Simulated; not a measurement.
# Dy2N2, r2SCAN: a self-consistent calculation at fixed positions

Program: an electronic-structure code (development build), plane waves with its own PAW datasets. The cell is a known structure type with other elements put in, at an estimated volume. It was generated, and needn't be a real material.

## Input

Lengths are in Å, energies in eV and positions fractional. Keys for the starting density, mixing and convergence are left out.

```yaml
crystal:
  lattice:
    - [4.77951323, 2.38975661, 2.38975661]
    - [2.38975661, 4.77951323, 2.38975661]
    - [2.38975661, 2.38975661, 4.77951323]
  symmetry: { detect: false, time_reversal: true }
  atoms:
    - { symbol: Dy, position: [0.0, 0.0, 0.0], spin: 5.0 }
    - { symbol: Dy, position: [0.5, 0.5, 0.5], spin: -5.0 }
    - { symbol: "N", position: [0.25, 0.25, 0.25] }
    - { symbol: "N", position: [0.75, 0.75, 0.75] }
kpoints:
  mp_grid: { grid: [6, 6, 6], shift: [0.0, 0.0, 0.0] }
magnetization:
  spin_polarized: true
scf:
  occupations: { method: fermi_dirac, width: 0.0158 }
hamiltonian:
  pseudopotentials: { kind: paw }
  xc: r2scan
basis:
  ecutwfc: 500
```

## Result

- Free energy: -22013.3325 eV per cell, -5503.3331 eV per atom (its zero depends on the PAW datasets)
- Energy extrapolated to zero smearing: -22013.3325 eV per cell
- Valence electrons: 50
- k-points at the start of the run: 112
- Spin: collinear
- Total spin moment of the cell: about 0.0 μB

Electrons near each atom are the smooth valence density's integral over a sphere (radii in Å: Dy 1.40, N 1.02). The spheres may overlap, only waves up to 11 Å⁻¹ are summed, and the values aren't ionic charges. The spin moments are the program's own, from other spheres that don't overlap.

| Atom | Electrons | Spin moment, μB |
|---|---|---|
| Dy 1 | 18.01 | 4.94 |
| Dy 2 | 18.01 | -4.94 |
| N 3 | 4.94 | 0.00 |
| N 4 | 4.94 | 0.00 |

Long-wave Fourier components of the smooth valence density, as its integral over the cell times exp(-iG·r), in electrons:

| h k l | d, Å | Re | Im |
|---|---|---|---|
| 0 1 1 | 2.760 | 17.0 | 0.00 |
| 1 0 1 | 2.760 | 17.0 | 0.00 |
| 1 1 0 | 2.760 | 17.0 | 0.00 |
| 2 2 2 | 2.760 | 17.0 | 0.00 |
| 1 1 2 | 2.390 | 26.4 | 0.00 |
| 1 2 1 | 2.390 | 26.4 | 0.00 |
| 2 1 1 | 2.390 | 26.4 | 0.00 |
| 0 1 -1 | 1.690 | 16.1 | 0.00 |
| 1 0 -1 | 1.690 | 16.1 | 0.00 |
| 1 -1 0 | 1.690 | 16.1 | 0.00 |
| 3 2 3 | 1.690 | 16.2 | 0.00 |
| 3 3 2 | 1.690 | 16.2 | 0.00 |
| 2 3 3 | 1.690 | 16.2 | 0.00 |
| 0 0 2 | 1.441 | 8.25 | 0.00 |

This state isn't known to be the ground state. An open f shell has many self-consistent states, and a run often ends in a higher one.
